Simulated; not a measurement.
# F2Ru2Br6, PBE: a self-consistent calculation at fixed positions

Program: an electronic-structure code (development build), plane waves with its own PAW datasets. The cell is a known structure type with other elements put in, then strained and with its atoms displaced. It was generated, and needn't be a real material.

## Input

Lengths are in Å, energies in eV and positions fractional. Keys for the starting density, mixing and convergence are left out.

```yaml
crystal:
  lattice:
    - [0.039933, 3.73565, -0.077581]
    - [8.492036, -1.780599, -0.083728]
    - [3.89621, 0.209987, -8.323584]
  atoms:
    - { symbol: F, position: [0.737404, 0.463154, 0.581978] }
    - { symbol: F, position: [0.259162, 0.530584, 0.426728] }
    - { symbol: Ru, position: [0.184305, 0.396793, 0.682057] }
    - { symbol: Ru, position: [0.799109, 0.60603, 0.316817] }
    - { symbol: Br, position: [0.329958, 0.65681, 0.755144] }
    - { symbol: Br, position: [0.662707, 0.340085, 0.253546] }
    - { symbol: Br, position: [0.614002, 0.233527, 0.937102] }
    - { symbol: Br, position: [0.369928, 0.767437, 0.061436] }
    - { symbol: Br, position: [0.036235, 0.094423, 0.644458] }
    - { symbol: Br, position: [0.942316, 0.905809, 0.348891] }
kpoints:
  mp_grid: { grid: [5, 3, 2], shift: [0.0, 0.5, 0.0] }
magnetization:
  spin_polarized: false
scf:
  occupations: { method: fermi_dirac }
  lower_state_search: "off"
hamiltonian:
  pseudopotentials: { kind: paw }
  xc: pbe
basis:
  ecutwfc: 420
```

## Result

- Free energy: -30069.5095 eV per cell, -3006.9510 eV per atom (its zero depends on the PAW datasets)
- Energy extrapolated to zero smearing: -30069.2682 eV per cell
- Valence electrons: 88
- k-points at the start of the run: 16
- Spin: not polarised

Electrons near each atom are the smooth valence density's integral over a sphere (radii in Å: F 0.96, Ru 1.40, Br 1.40). The spheres may overlap, only waves up to 11 Å⁻¹ are summed, and the values aren't ionic charges.

| Atom | Electrons |
|---|---|
| F 1 | 6.73 |
| F 2 | 6.72 |
| Ru 3 | 14.82 |
| Ru 4 | 14.75 |
| Br 5 | 5.91 |
| Br 6 | 5.91 |
| Br 7 | 5.89 |
| Br 8 | 5.88 |
| Br 9 | 5.88 |
| Br 10 | 5.89 |

Long-wave Fourier components of the smooth valence density, as its integral over the cell times exp(-iG·r), in electrons:

| h k l | d, Å | Re | Im |
|---|---|---|---|
| 0 0 1 | 8.261 | -19.9 | 0.18 |
| 0 1 0 | 7.657 | -31.3 | -0.13 |
| 0 1 1 | 7.474 | 33.3 | -0.06 |
| 0 1 -1 | 4.688 | -0.21 | 1.02 |
| 0 1 2 | 4.562 | -2.15 | -0.19 |
| 0 2 1 | 4.254 | -30.0 | 0.23 |
| 0 0 2 | 4.131 | -14.0 | -0.06 |
| 0 2 0 | 3.829 | 8.57 | 0.29 |
| 0 2 2 | 3.737 | 13.6 | -0.71 |
| 1 0 0 | 3.627 | 5.01 | 0.53 |
| 1 -1 0 | 3.626 | 2.77 | 0.54 |
| 1 0 1 | 3.512 | 7.63 | 0.33 |
| 1 -1 -1 | 3.400 | 9.20 | 0.67 |
| 1 -1 1 | 3.245 | -27.4 | -2.10 |

This state isn't known to be the ground state.
